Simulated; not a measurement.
# Ir4Yb4, PBE: a self-consistent calculation at fixed positions

Program: an electronic-structure code (development build), plane waves with its own PAW datasets. The cell is strained, with displaced atoms. It was generated, and needn't be a real material.

## Input

Lengths are in Å, energies in eV and positions fractional. Keys for the starting density, mixing and convergence are left out.

```yaml
crystal:
  lattice:
    - [6.666889, -0.052247, 0.032544]
    - [-0.052247, 6.829813, -0.068187]
    - [0.016272, -0.034093, 3.40298]
  atoms:
    - { symbol: Ir, position: [0.252747, 0.24429, 0.474282] }
    - { symbol: Ir, position: [0.244693, 0.748398, 0.492498] }
    - { symbol: Ir, position: [0.761907, 0.253938, 0.480359] }
    - { symbol: Ir, position: [0.755897, 0.737908, 0.52076] }
    - { symbol: Yb, position: [0.013566, 0.991672, 0.004112] }
    - { symbol: Yb, position: [0.994145, 0.506866, 0.991064] }
    - { symbol: Yb, position: [0.503881, 0.99972, 0.980672] }
    - { symbol: Yb, position: [0.49842, 0.497203, 0.981083] }
kpoints:
  mp_grid: { grid: [3, 3, 5], shift: [0.5, 0.0, 0.5] }
magnetization:
  spin_polarized: false
scf:
  occupations: { method: fermi_dirac }
  lower_state_search: "off"
hamiltonian:
  pseudopotentials: { kind: paw }
  xc: pbe
basis:
  ecutwfc: 420
```

## Result

- Free energy: -102924.6688 eV per cell, -12865.5836 eV per atom (its zero depends on the PAW datasets)
- Energy extrapolated to zero smearing: -102924.3124 eV per cell
- Valence electrons: 164
- k-points at the start of the run: 23
- Spin: not polarised

Electrons near each atom are the smooth valence density's integral over a sphere (radii in Å: Ir 1.40, Yb 1.40). The spheres may overlap, only waves up to 11 Å⁻¹ are summed, and the values aren't ionic charges.

| Atom | Electrons |
|---|---|
| Ir 1 | 15.90 |
| Ir 2 | 15.93 |
| Ir 3 | 15.88 |
| Ir 4 | 15.93 |
| Yb 5 | 22.27 |
| Yb 6 | 22.30 |
| Yb 7 | 22.21 |
| Yb 8 | 22.24 |

Long-wave Fourier components of the smooth valence density, as its integral over the cell times exp(-iG·r), in electrons:

| h k l | d, Å | Re | Im |
|---|---|---|---|
| 0 1 0 | 6.828 | -1.16 | 1.71 |
| 1 0 0 | 6.666 | 1.86 | -0.78 |
| 1 -1 0 | 4.807 | -0.21 | -5.95 |
| 1 1 0 | 4.734 | -0.08 | -1.08 |
| 0 2 0 | 3.414 | 25.7 | -1.18 |
| 0 0 1 | 3.402 | 25.7 | 2.51 |
| 2 0 0 | 3.333 | 25.8 | -0.08 |
| 0 1 -1 | 3.070 | 4.54 | 2.68 |
| 1 -2 0 | 3.058 | -1.80 | -0.07 |
| 1 0 1 | 3.042 | -3.44 | -4.01 |
| 0 1 1 | 3.021 | -2.95 | -0.21 |
| 1 2 0 | 3.020 | -1.17 | -0.78 |
| 1 0 -1 | 3.019 | 1.16 | 2.97 |
| 2 -1 0 | 3.014 | -1.35 | -6.44 |

This state isn't known to be the ground state.
